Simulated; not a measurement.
# K2Cl2, r2SCAN: a self-consistent calculation at fixed positions

Program: an electronic-structure code (development build), plane waves with its own PAW datasets. The cell is a known structure type with other elements put in, at an estimated volume, with no exact symmetry. It was generated, and needn't be a real material.

## Input

Lengths are in Å, energies in eV and positions fractional. Keys for the starting density, mixing and convergence are left out.

```yaml
crystal:
  lattice:
    - [-3.28649417, 0.01092401, 3.29774486]
    - [3.2844753, 0.00319713, 3.29572599]
    - [-0.00772688, 6.58183472, 0.01412113]
  atoms:
    - { symbol: K, position: [0.993216, 0.028472, 0.995779] }
    - { symbol: K, position: [0.475253, 0.44169, 0.50714] }
    - { symbol: Cl, position: [0.051995, 0.044355, 0.496593] }
    - { symbol: Cl, position: [0.456982, 0.544185, 0.989843] }
kpoints:
  mp_grid: { grid: [4, 4, 3], shift: [0.5, 0.0, 0.0] }
magnetization:
  spin_polarized: false
scf:
  occupations: { method: fermi_dirac }
  lower_state_search: "off"
hamiltonian:
  pseudopotentials: { kind: paw }
  xc: r2scan
basis:
  ecutwfc: 500
```

## Result

- Free energy: -5260.5799 eV per cell, -1315.1450 eV per atom (its zero depends on the PAW datasets)
- Energy extrapolated to zero smearing: -5260.5799 eV per cell
- Valence electrons: 32
- k-points at the start of the run: 24
- Spin: not polarised

Electrons near each atom are the smooth valence density's integral over a sphere (radii in Å: K 1.40, Cl 1.28). The spheres may overlap, only waves up to 11 Å⁻¹ are summed, and the values aren't ionic charges.

| Atom | Electrons |
|---|---|
| K 1 | 7.80 |
| K 2 | 7.84 |
| Cl 3 | 6.24 |
| Cl 4 | 6.21 |

Long-wave Fourier components of the smooth valence density, as its integral over the cell times exp(-iG·r), in electrons:

| h k l | d, Å | Re | Im |
|---|---|---|---|
| 0 0 1 | 6.582 | -0.01 | 0.81 |
| 1 0 0 | 4.656 | -0.02 | -4.00 |
| 0 1 0 | 4.653 | 0.32 | -3.61 |
| 1 0 1 | 3.809 | 3.07 | 0.95 |
| 0 1 1 | 3.802 | 2.53 | 3.20 |
| 0 1 -1 | 3.797 | 2.50 | 4.16 |
| 1 0 -1 | 3.792 | 2.91 | 1.94 |
| 1 1 0 | 3.297 | 17.5 | -0.38 |
| 0 0 2 | 3.291 | 18.9 | 0.49 |
| 1 -1 0 | 3.285 | 18.1 | 1.97 |
| 1 1 1 | 2.953 | 1.09 | -0.69 |
| 1 1 -1 | 2.943 | 1.35 | -1.67 |
| 1 -1 1 | 2.942 | -0.63 | 4.55 |
| 1 -1 -1 | 2.937 | -0.43 | 3.61 |

This state isn't known to be the ground state.
